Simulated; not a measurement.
# RbSe, r2SCAN: a self-consistent calculation at fixed positions

Program: an electronic-structure code (development build), plane waves with its own PAW datasets. The cell is a known structure type with other elements put in, at an estimated volume. It was generated, and needn't be a real material.

## Input

Lengths are in Å, energies in eV and positions fractional. Keys for the starting density, mixing and convergence are left out.

```yaml
crystal:
  lattice:
    - [0.0, 3.203687, 3.203687]
    - [3.203687, 0.0, 3.203687]
    - [3.203687, 3.203687, 0.0]
  atoms:
    - { symbol: Rb, position: [0.0, 0.0, 0.0] }
    - { symbol: Se, position: [0.5, 0.5, 0.5] }
kpoints:
  mp_grid: { grid: [5, 5, 5], shift: [0.0, 0.0, 0.0] }
magnetization:
  spin_polarized: false
scf:
  occupations: { method: gaussian, width: 0.1607 }
  lower_state_search: "off"
hamiltonian:
  pseudopotentials: { kind: paw }
  xc: r2scan
basis:
  ecutwfc: 500
```

## Result

- Free energy: -8756.9163 eV per cell, -4378.4581 eV per atom (its zero depends on the PAW datasets)
- Energy extrapolated to zero smearing: -8756.8853 eV per cell
- Valence electrons: 25
- k-points at the start of the run: 10
- Spin: not polarised

Electrons near each atom are the smooth valence density's integral over a sphere (radii in Å: Rb 1.40, Se 1.40). The spheres may overlap, only waves up to 11 Å⁻¹ are summed, and the values aren't ionic charges.

| Atom | Electrons |
|---|---|
| Rb 1 | 7.54 |
| Se 2 | 14.85 |

Long-wave Fourier components of the smooth valence density, as the integral over the cell of the density times exp(-iG·r), in electrons:

| h k l | d, Å | Re | Im |
|---|---|---|---|
| 0 0 1 | 3.699 | -7.04 | 0.00 |
| 0 1 0 | 3.699 | -7.04 | 0.00 |
| 1 0 0 | 3.699 | -7.04 | 0.00 |
| 1 1 1 | 3.699 | -7.04 | 0.00 |
| 0 1 1 | 3.204 | 15.9 | 0.00 |
| 1 0 1 | 3.204 | 15.9 | 0.00 |
| 1 1 0 | 3.204 | 15.9 | 0.00 |
| 0 1 -1 | 2.265 | 11.3 | 0.00 |
| 1 0 -1 | 2.265 | 11.3 | 0.00 |
| 1 1 2 | 2.265 | 11.3 | 0.00 |
| 1 2 1 | 2.265 | 11.3 | 0.00 |
| 1 -1 0 | 2.265 | 11.3 | 0.00 |
| 2 1 1 | 2.265 | 11.3 | 0.00 |
| 0 1 2 | 1.932 | -5.82 | 0.00 |

This state isn't known to be the ground state.
